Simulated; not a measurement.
# S6P2Ag2, HSE06: a self-consistent calculation at fixed positions

Program: an electronic-structure code (development build), plane waves with its own PAW datasets. The cell is strained, with displaced atoms. It was generated, and needn't be a real material.

## Input

Lengths are in Å, energies in eV and positions fractional. Keys for the starting density, mixing and convergence are left out.

```yaml
crystal:
  lattice:
    - [5.762477, 3.644174, -0.05672]
    - [5.725212, -3.584478, -0.119043]
    - [1.674486, -3.653942, -5.541313]
  atoms:
    - { symbol: S, position: [0.143052, 0.16438, 0.04719] }
    - { symbol: S, position: [0.860132, 0.800702, 0.983583] }
    - { symbol: P, position: [0.360782, 0.947707, 0.406144] }
    - { symbol: P, position: [0.660942, 0.066105, 0.592764] }
    - { symbol: S, position: [0.307382, 0.215925, 0.514062] }
    - { symbol: S, position: [0.732052, 0.781547, 0.527085] }
    - { symbol: S, position: [0.269179, 0.672622, 0.644202] }
    - { symbol: S, position: [0.70869, 0.346968, 0.400842] }
    - { symbol: Ag, position: [0.288536, 0.70502, 0.010383] }
    - { symbol: Ag, position: [0.724783, 0.32011, 0.006409] }
kpoints:
  mp_grid: { grid: [2, 2, 2], shift: [0, 0, 0] }
magnetization:
  spin_polarized: false
scf:
  occupations: { method: fermi_dirac }
hamiltonian:
  pseudopotentials: { kind: paw }
  xc: hse06
basis:
  ecutwfc: 420
```

## Result

The hybrid ran on the mesh above. Its free energy and density were then corrected to a 3×4×4 mesh, by adding the change that a PBE run showed between the two meshes.

- Free energy: -22115.9551 eV per cell, -2211.5955 eV per atom (its zero depends on the PAW datasets)
- Valence electrons: 84
- k-points at the start of the run: 8
- Spin: not polarised

Electrons near each atom are the smooth valence density's integral over a sphere (radii in Å: S 1.32, P 1.39, Ag 1.40). The spheres may overlap, only waves up to 11 Å⁻¹ are summed, and the values aren't ionic charges.

| Atom | Electrons |
|---|---|
| S 1 | 5.36 |
| S 2 | 5.27 |
| P 3 | 5.07 |
| P 4 | 5.71 |
| S 5 | 5.49 |
| S 6 | 5.50 |
| S 7 | 5.30 |
| S 8 | 5.61 |
| Ag 9 | 17.91 |
| Ag 10 | 17.89 |

Long-wave Fourier components of the smooth valence density, as the integral over the cell of the density times exp(-iG·r), in electrons:

| h k l | d, Å | Re | Im |
|---|---|---|---|
| 0 1 1 | 5.714 | -17.6 | 2.50 |
| 1 0 0 | 5.703 | -8.80 | 0.66 |
| 0 0 1 | 5.483 | 20.7 | -0.48 |
| 1 1 0 | 5.464 | 26.2 | -2.92 |
| 1 0 -1 | 4.990 | 4.66 | -0.80 |
| 0 1 0 | 4.891 | -4.42 | 1.38 |
| 1 1 1 | 4.654 | 23.8 | -6.19 |
| 1 -1 -1 | 3.614 | -12.8 | -0.60 |
| 0 1 2 | 3.411 | -2.06 | -0.59 |
| 2 1 0 | 3.397 | -7.10 | -0.24 |
| 1 1 -1 | 3.384 | 31.4 | -2.81 |
| 1 0 1 | 3.374 | 3.56 | -0.52 |
| 1 2 1 | 3.369 | -19.4 | 2.70 |
| 1 -1 -2 | 3.042 | -19.5 | -3.70 |

This state isn't known to be the ground state.
